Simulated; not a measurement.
# Cl4F12, r2SCAN: a self-consistent calculation at fixed positions

Program: an electronic-structure code (development build), plane waves with its own PAW datasets. The cell is strained, with displaced atoms. It was generated, and needn't be a real material.

## Input

Lengths are in Å, energies in eV and positions fractional. Keys for the starting density, mixing and convergence are left out.

```yaml
crystal:
  lattice:
    - [8.799598, 0.046254, 0.00087]
    - [0.031938, 6.091307, -0.015164]
    - [0.000446, -0.011254, 4.574477]
  atoms:
    - { symbol: Cl, position: [0.160939, 0.244779, 0.379143] }
    - { symbol: Cl, position: [0.35592, 0.74928, 0.87475] }
    - { symbol: Cl, position: [0.652812, 0.264073, 0.120458] }
    - { symbol: Cl, position: [0.846795, 0.739106, 0.624119] }
    - { symbol: F, position: [0.044823, 0.259689, 0.110032] }
    - { symbol: F, position: [0.457939, 0.746503, 0.599758] }
    - { symbol: F, position: [0.543567, 0.256493, 0.392541] }
    - { symbol: F, position: [0.95712, 0.762966, 0.903963] }
    - { symbol: F, position: [0.154941, 0.534103, 0.362036] }
    - { symbol: F, position: [0.348666, 0.483278, 0.872507] }
    - { symbol: F, position: [0.649229, 0.971967, 0.13638] }
    - { symbol: F, position: [0.852772, 0.029713, 0.636725] }
    - { symbol: F, position: [0.841308, 0.471935, 0.637527] }
    - { symbol: F, position: [0.646929, 0.538308, 0.145218] }
    - { symbol: F, position: [0.351982, 0.029962, 0.8603] }
    - { symbol: F, position: [0.140142, 0.961266, 0.357304] }
kpoints:
  mp_grid: { grid: [2, 3, 4], shift: [0.5, 0.5, 0.5] }
magnetization:
  spin_polarized: false
scf:
  occupations: { method: fermi_dirac }
  lower_state_search: "off"
hamiltonian:
  pseudopotentials: { kind: paw }
  xc: r2scan
basis:
  ecutwfc: 500
```

## Result

- Free energy: -14026.4251 eV per cell, -876.6516 eV per atom (its zero depends on the PAW datasets)
- Energy extrapolated to zero smearing: -14026.4251 eV per cell
- Valence electrons: 112
- k-points at the start of the run: 12
- Spin: not polarised

Electrons near each atom are the smooth valence density's integral over a sphere (radii in Å: Cl 1.28, F 0.96). The spheres may overlap, only waves up to 11 Å⁻¹ are summed, and the values aren't ionic charges.

| Atom | Electrons |
|---|---|
| Cl 1 | 6.96 |
| Cl 2 | 7.63 |
| Cl 3 | 7.20 |
| Cl 4 | 7.21 |
| F 5 | 6.74 |
| F 6 | 6.81 |
| F 7 | 6.77 |
| F 8 | 6.72 |
| F 9 | 6.69 |
| F 10 | 6.79 |
| F 11 | 6.68 |
| F 12 | 6.70 |
| F 13 | 6.77 |
| F 14 | 6.74 |
| F 15 | 6.74 |
| F 16 | 6.69 |

Long-wave Fourier components of the smooth valence density, as its integral over the cell times exp(-iG·r), in electrons:

| h k l | d, Å | Re | Im |
|---|---|---|---|
| 1 0 0 | 8.799 | -0.75 | 0.21 |
| 0 1 0 | 6.091 | -0.84 | 1.46 |
| 1 1 0 | 5.033 | 1.62 | -0.17 |
| 1 -1 0 | 4.984 | 1.21 | 0.02 |
| 0 0 1 | 4.574 | 0.22 | -1.03 |
| 2 0 0 | 4.400 | -0.45 | -0.24 |
| 1 0 1 | 4.059 | -7.89 | -0.65 |
| 1 0 -1 | 4.058 | -7.07 | -0.10 |
| 0 1 -1 | 3.667 | 18.5 | -0.66 |
| 0 1 1 | 3.649 | -17.8 | 1.09 |
| 2 1 0 | 3.584 | -16.1 | 1.18 |
| 2 -1 0 | 3.549 | 19.5 | -0.15 |
| 1 1 -1 | 3.392 | -1.86 | 0.54 |
| 1 1 1 | 3.378 | -0.24 | 0.40 |

This state isn't known to be the ground state.
